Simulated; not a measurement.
# YTaK2S6, r2SCAN: a self-consistent calculation at fixed positions

Program: an electronic-structure code (development build), plane waves with its own PAW datasets. The cell is a known structure type with other elements put in, at an estimated volume. It was generated, and needn't be a real material.

## Input

Lengths are in Å, energies in eV and positions fractional. Keys for the starting density, mixing and convergence are left out.

```yaml
crystal:
  lattice:
    - [0.0, 4.739192, 4.739192]
    - [4.739192, 0.0, 4.739192]
    - [4.739192, 4.739192, 0.0]
  atoms:
    - { symbol: "Y", position: [0.0, 0.0, 0.0] }
    - { symbol: Ta, position: [0.5, 0.5, 0.5] }
    - { symbol: K, position: [0.25, 0.25, 0.25] }
    - { symbol: K, position: [0.75, 0.75, 0.75] }
    - { symbol: S, position: [0.74, 0.26, 0.26] }
    - { symbol: S, position: [0.26, 0.74, 0.26] }
    - { symbol: S, position: [0.26, 0.74, 0.74] }
    - { symbol: S, position: [0.74, 0.26, 0.74] }
    - { symbol: S, position: [0.26, 0.26, 0.74] }
    - { symbol: S, position: [0.74, 0.74, 0.26] }
kpoints:
  mp_grid: { grid: [4, 4, 4], shift: [0.0, 0.0, 0.0] }
magnetization:
  spin_polarized: false
scf:
  occupations: { method: fermi_dirac, width: 0.0395 }
  lower_state_search: "off"
hamiltonian:
  pseudopotentials: { kind: paw }
  xc: r2scan
basis:
  ecutwfc: 500
```

## Result

- Free energy: -22334.5099 eV per cell, -2233.4510 eV per atom (its zero depends on the PAW datasets)
- Energy extrapolated to zero smearing: -22334.5044 eV per cell
- Valence electrons: 78
- k-points at the start of the run: 8
- Spin: not polarised

Electrons near each atom are the smooth valence density's integral over a sphere (radii in Å: Y 1.40, Ta 1.40, K 1.40, S 1.32). The spheres may overlap, only waves up to 11 Å⁻¹ are summed, and the values aren't ionic charges.

| Atom | Electrons |
|---|---|
| Y 1 | 9.37 |
| Ta 2 | 11.88 |
| K 3 | 7.84 |
| K 4 | 7.84 |
| S 5 | 5.53 |
| S 6 | 5.53 |
| S 7 | 5.53 |
| S 8 | 5.53 |
| S 9 | 5.53 |
| S 10 | 5.53 |

Long-wave Fourier components of the smooth valence density, as its integral over the cell times exp(-iG·r), in electrons:

| h k l | d, Å | Re | Im |
|---|---|---|---|
| 0 0 1 | 5.472 | -3.56 | 0.00 |
| 0 1 0 | 5.472 | -3.56 | 0.00 |
| 1 0 0 | 5.472 | -3.56 | 0.00 |
| 1 1 1 | 5.472 | -3.56 | 0.00 |
| 0 1 1 | 4.739 | 12.5 | 0.00 |
| 1 0 1 | 4.739 | 12.5 | 0.00 |
| 1 1 0 | 4.739 | 12.5 | 0.00 |
| 1 2 1 | 3.351 | 18.1 | 0.00 |
| 2 1 1 | 3.351 | 18.1 | 0.00 |
| 0 1 -1 | 3.351 | 18.1 | 0.00 |
| 1 0 -1 | 3.351 | 18.1 | 0.00 |
| 1 1 2 | 3.351 | 18.1 | 0.00 |
| 1 -1 0 | 3.351 | 18.1 | 0.00 |
| 1 1 -1 | 2.858 | -0.85 | 0.00 |

This state isn't known to be the ground state.
